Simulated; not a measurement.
# Fe2Se6Li4, LDA +U: a self-consistent calculation at fixed positions

Program: an electronic-structure code (development build), plane waves with its own PAW datasets. The cell is a known structure type with other elements put in, at an estimated volume. It was generated, and needn't be a real material.

## Input

Lengths are in Å, energies in eV and positions fractional. Keys for the starting density, mixing and convergence are left out.

```yaml
crystal:
  lattice:
    - [0.0, 6.89741393, 0.0]
    - [5.98648513, -3.44870696, 0.0]
    - [3.82154045, 0.0, -6.37019051]
  atoms:
    - { symbol: Fe, position: [0.15932, 0.4856, 0.8429], spin: 4.0 }
    - { symbol: Fe, position: [0.32628, 0.4856, 0.3429], spin: 4.0 }
    - { symbol: Se, position: [0.18079, 0.20634, 0.7315] }
    - { symbol: Se, position: [0.02555, 0.20634, 0.2315] }
    - { symbol: Se, position: [0.53428, 0.86988, 0.7212] }
    - { symbol: Se, position: [0.3356, 0.86988, 0.2212] }
    - { symbol: Se, position: [0.85252, 0.53364, 0.7492] }
    - { symbol: Se, position: [0.68112, 0.53364, 0.2492] }
    - { symbol: Li, position: [0.496, 0.122, 0.84] }
    - { symbol: Li, position: [0.626, 0.122, 0.34] }
    - { symbol: Li, position: [0.783, 0.744, 0.897] }
    - { symbol: Li, position: [0.961, 0.744, 0.397] }
kpoints:
  mp_grid: { grid: [3, 4, 3], shift: [0.0, 0.0, 0.0] }
magnetization:
  spin_polarized: true
scf:
  occupations: { method: fermi_dirac }
  lower_state_search: "off"
hamiltonian:
  pseudopotentials: { kind: paw }
  xc: lda
  hubbard:
    projectors: all-electron-ortho-atomic
    sites: [{ species: Fe, l: d, u_eff: 6.04 }]
basis:
  ecutwfc: 420
```

## Result

- Free energy: -41945.0061 eV per cell, -3495.4172 eV per atom (its zero depends on the PAW datasets)
- Energy extrapolated to zero smearing: -41944.9041 eV per cell
- Valence electrons: 140
- k-points at the start of the run: 19
- Spin: collinear
- Total spin moment of the cell: about 8.1 μB

Electrons near each atom are the smooth valence density's integral over a sphere (radii in Å: Fe 1.40, Se 1.40, Li 1.40). The spheres may overlap, only waves up to 11 Å⁻¹ are summed, and the values aren't ionic charges. The spin moments are the program's own, from other spheres that don't overlap.

| Atom | Electrons | Spin moment, μB |
|---|---|---|
| Fe 1 | 15.28 | 3.62 |
| Fe 2 | 15.28 | 3.62 |
| Se 3 | 14.96 | 0.03 |
| Se 4 | 14.96 | 0.03 |
| Se 5 | 15.02 | -0.01 |
| Se 6 | 15.02 | -0.01 |
| Se 7 | 15.06 | 0.01 |
| Se 8 | 15.06 | 0.01 |
| Li 9 | 3.00 | 0.01 |
| Li 10 | 3.00 | 0.01 |
| Li 11 | 3.13 | 0.01 |
| Li 12 | 3.13 | 0.01 |

Long-wave Fourier components of the smooth valence density, as its integral over the cell times exp(-iG·r), in electrons:

| h k l | d, Å | Re | Im |
|---|---|---|---|
| 1 0 0 | 5.725 | 1.16 | -19.8 |
| 1 -1 0 | 5.725 | 1.16 | 19.8 |
| 0 1 0 | 5.134 | -25.0 | -1.56 |
| 1 0 1 | 5.037 | 4.78 | 9.20 |
| 1 -1 -1 | 5.037 | -4.78 | 9.20 |
| 1 0 -1 | 3.756 | 9.69 | -9.57 |
| 1 -1 1 | 3.756 | -9.69 | -9.57 |
| 0 1 2 | 3.686 | 11.9 | -23.1 |
| 1 1 1 | 3.454 | -14.4 | -50.5 |
| 1 -2 -1 | 3.454 | 14.4 | -50.5 |
| 2 -1 0 | 3.449 | 48.4 | 0.00 |
| 1 0 2 | 3.201 | 9.67 | 9.53 |
| 1 -1 -2 | 3.201 | 9.67 | -9.53 |
| 0 0 2 | 3.185 | -75.4 | 15.0 |

This state isn't known to be the ground state.
